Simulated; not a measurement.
# Ni6Cd2, r2SCAN: a self-consistent calculation at fixed positions

Program: an electronic-structure code (development build), plane waves with its own PAW datasets. The cell is a known structure type with other elements put in, at an estimated volume. It was generated, and needn't be a real material.

## Input

Lengths are in Å, energies in eV and positions fractional. Keys for the starting density, mixing and convergence are left out.

```yaml
crystal:
  lattice:
    - [0.0, 0.0, 5.806791]
    - [4.675628, -3.31089, 2.903395]
    - [4.675628, 3.31089, -2.903395]
  atoms:
    - { symbol: Ni, position: [0.5, 0.0, 0.5] }
    - { symbol: Ni, position: [0.0, 0.0, 0.5] }
    - { symbol: Ni, position: [0.5, 0.5, 0.0] }
    - { symbol: Ni, position: [0.0, 0.5, 0.0] }
    - { symbol: Cd, position: [0.5, 0.0, 0.0] }
    - { symbol: Ni, position: [0.5, 0.5, 0.5] }
    - { symbol: Ni, position: [0.0, 0.5, 0.5] }
    - { symbol: Cd, position: [0.0, 0.0, 0.0] }
kpoints:
  mp_grid: { grid: [4, 4, 4], shift: [0.0, 0.0, 0.0] }
magnetization:
  spin_polarized: false
scf:
  occupations: { method: gaussian, width: 0.0647 }
  lower_state_search: "off"
hamiltonian:
  pseudopotentials: { kind: paw }
  xc: r2scan
basis:
  ecutwfc: 500
```

## Result

- Free energy: -51595.8268 eV per cell, -6449.4784 eV per atom (its zero depends on the PAW datasets)
- Energy extrapolated to zero smearing: -51595.7975 eV per cell
- Valence electrons: 148
- k-points at the start of the run: 18
- Spin: not polarised

Electrons near each atom are the smooth valence density's integral over a sphere (radii in Å: Ni 1.38, Cd 1.40). The spheres may overlap, only waves up to 11 Å⁻¹ are summed, and the values aren't ionic charges.

| Atom | Electrons |
|---|---|
| Ni 1 | 16.93 |
| Ni 2 | 16.93 |
| Ni 3 | 16.93 |
| Ni 4 | 16.93 |
| Cd 5 | 18.57 |
| Ni 6 | 16.92 |
| Ni 7 | 16.92 |
| Cd 8 | 18.57 |

Long-wave Fourier components of the smooth valence density, as its integral over the cell times exp(-iG·r), in electrons:

| h k l | d, Å | Re | Im |
|---|---|---|---|
| 0 0 1 | 5.404 | 2.05 | 0.00 |
| 0 1 0 | 5.404 | 2.05 | 0.00 |
| 0 1 1 | 4.676 | 1.55 | 0.00 |
| 0 1 -1 | 3.311 | 0.16 | 0.00 |
| 2 1 -1 | 2.903 | -0.45 | 0.00 |
| 0 1 2 | 2.820 | -0.63 | 0.00 |
| 0 2 1 | 2.820 | -0.63 | 0.00 |
| 0 0 2 | 2.702 | 102 | 0.00 |
| 0 2 0 | 2.702 | 102 | 0.00 |
| 2 0 -1 | 2.558 | -1.14 | 0.00 |
| 2 1 0 | 2.558 | -1.14 | 0.00 |
| 2 1 -2 | 2.558 | -1.14 | 0.00 |
| 2 2 -1 | 2.558 | -1.14 | 0.00 |
| 2 0 -2 | 2.466 | 96.3 | 0.00 |

This state isn't known to be the ground state.
